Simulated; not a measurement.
# CsAu, a composed functional: a self-consistent calculation at fixed positions

Program: an electronic-structure code (development build), plane waves with its own PAW datasets. The cell matches entry 1510100 of the Crystallography Open Database, at 0.977 times its volume per atom.

## Input

Lengths are in Å, energies in eV and positions fractional. Keys for the starting density, mixing and convergence are left out.

```yaml
crystal:
  lattice:
    - [4.22924646, 0.0, 0.0]
    - [0.0, 4.22924646, 0.0]
    - [0.0, 0.0, 4.22924646]
  atoms:
    - { symbol: Cs, position: [0.5, 0.5, 0.5] }
    - { symbol: Au, position: [0.0, 0.0, 0.0] }
kpoints:
  mp_grid: { grid: [4, 4, 4], shift: [0.5, 0.5, 0.5] }
magnetization:
  spin_polarized: false
scf:
  occupations: { method: methfessel_paxton, width: 0.2292 }
hamiltonian:
  pseudopotentials: { kind: paw }
  xc: { exchange: r2scan, correlation: pbe }
basis:
  ecutwfc: 500
```

## Result

- Free energy: -18847.5420 eV per cell, -9423.7710 eV per atom (its zero depends on the PAW datasets)
- Energy extrapolated to zero smearing: -18847.5420 eV per cell
- Valence electrons: 28
- k-points at the start of the run: 4
- Spin: not polarised

Electrons near each atom are the smooth valence density's integral over a sphere (radii in Å: Cs 1.40, Au 1.40). The spheres may overlap, only waves up to 11 Å⁻¹ are summed, and the values aren't ionic charges.

| Atom | Electrons |
|---|---|
| Cs 1 | 6.70 |
| Au 2 | 17.81 |

Long-wave Fourier components of the smooth valence density, as its integral over the cell times exp(-iG·r), in electrons:

| h k l | d, Å | Re | Im |
|---|---|---|---|
| 0 0 1 | 4.229 | 9.96 | 0.00 |
| 0 1 0 | 4.229 | 9.96 | 0.00 |
| 1 0 0 | 4.229 | 9.96 | 0.00 |
| 0 1 1 | 2.990 | 14.7 | 0.00 |
| 0 1 -1 | 2.990 | 14.7 | 0.00 |
| 1 0 1 | 2.990 | 14.7 | 0.00 |
| 1 0 -1 | 2.990 | 14.7 | 0.00 |
| 1 1 0 | 2.990 | 14.7 | 0.00 |
| 1 -1 0 | 2.990 | 14.7 | 0.00 |
| 1 1 1 | 2.442 | 7.74 | 0.00 |
| 1 1 -1 | 2.442 | 7.74 | 0.00 |
| 1 -1 1 | 2.442 | 7.74 | 0.00 |
| 1 -1 -1 | 2.442 | 7.74 | 0.00 |
| 0 0 2 | 2.115 | 8.63 | 0.00 |

This state isn't known to be the ground state.
